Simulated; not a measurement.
# Cr4O6, r2SCAN: a self-consistent calculation at fixed positions

Program: an electronic-structure code (development build), plane waves with its own PAW datasets. The cell is strained, with displaced atoms. It was generated, and needn't be a real material.

## Input

Lengths are in Å, energies in eV and positions fractional. Keys for the starting density, mixing and convergence are left out.

```yaml
crystal:
  lattice:
    - [5.33748455, 0.09512785, 0.01069796]
    - [3.13937556, 4.46910909, 0.00528774]
    - [3.09801556, 1.66289858, 4.12106782]
  atoms:
    - { symbol: Cr, position: [0.09397948, 0.10755069, 0.10531933], spin: 3.0 }
    - { symbol: Cr, position: [0.40219555, 0.40147419, 0.39632074], spin: -3.0 }
    - { symbol: Cr, position: [0.89271343, 0.90961143, 0.89656919], spin: 3.0 }
    - { symbol: Cr, position: [0.60253702, 0.60871142, 0.59500345], spin: -3.0 }
    - { symbol: O, position: [0.70802945, 0.79305288, 0.24666044], spin: 0.0 }
    - { symbol: O, position: [0.25646205, 0.69548585, 0.79672718], spin: 0.0 }
    - { symbol: O, position: [0.79797824, 0.25129878, 0.70303602], spin: 0.0 }
    - { symbol: O, position: [0.29949834, 0.20122128, 0.74298912], spin: 0.0 }
    - { symbol: O, position: [0.74696081, 0.30201307, 0.2042264], spin: 0.0 }
    - { symbol: O, position: [0.18819742, 0.75338731, 0.30416608], spin: 0.0 }
kpoints:
  mp_grid: { grid: [5, 5, 5], shift: [0.0, 0.0, 0.0] }
magnetization:
  spin_polarized: true
  magnetic_field: -89.73
scf:
  occupations: { method: fermi_dirac }
hamiltonian:
  pseudopotentials: { kind: paw }
  xc: r2scan
basis:
  ecutwfc: 500
```

## Result

- Free energy: -16916.4490 eV per cell, -1691.6449 eV per atom (its zero depends on the PAW datasets)
- Energy extrapolated to zero smearing: -16916.3721 eV per cell
- Valence electrons: 92
- k-points at the start of the run: 63
- Spin: collinear
- Total spin moment of the cell: about -0.1 μB

Electrons near each atom are the smooth valence density's integral over a sphere (radii in Å: Cr 1.40, O 0.95). The spheres may overlap, only waves up to 11 Å⁻¹ are summed, and the values aren't ionic charges. The spin moments are the program's own, from other spheres that don't overlap.

| Atom | Electrons | Spin moment, μB |
|---|---|---|
| Cr 1 | 18.59 | -0.37 |
| Cr 2 | 18.96 | 0.30 |
| Cr 3 | 18.75 | -0.34 |
| Cr 4 | 18.89 | 0.32 |
| O 5 | 6.59 | 0.00 |
| O 6 | 6.54 | 0.00 |
| O 7 | 6.58 | 0.00 |
| O 8 | 6.44 | 0.00 |
| O 9 | 6.78 | 0.00 |
| O 10 | 6.47 | 0.00 |

Long-wave Fourier components of the smooth valence density, as its integral over the cell times exp(-iG·r), in electrons:

| h k l | d, Å | Re | Im |
|---|---|---|---|
| 1 1 1 | 4.591 | 0.09 | 0.00 |
| 0 0 1 | 4.115 | -0.80 | -0.52 |
| 0 1 0 | 4.110 | -0.01 | -0.38 |
| 1 0 0 | 4.024 | 0.20 | 1.19 |
| 1 1 0 | 3.656 | 21.4 | -0.04 |
| 0 1 1 | 3.646 | 21.1 | -0.31 |
| 1 0 1 | 3.595 | 21.3 | 0.04 |
| 1 2 1 | 2.713 | -36.2 | 1.30 |
| 1 1 2 | 2.691 | -36.2 | 0.93 |
| 2 1 1 | 2.643 | -35.4 | -0.41 |
| 0 1 -1 | 2.490 | 24.6 | -1.65 |
| 1 0 -1 | 2.467 | 24.2 | 0.99 |
| 1 -1 0 | 2.447 | 24.8 | 1.29 |
| 1 2 2 | 2.334 | 0.52 | 1.07 |

This state isn't known to be the ground state.
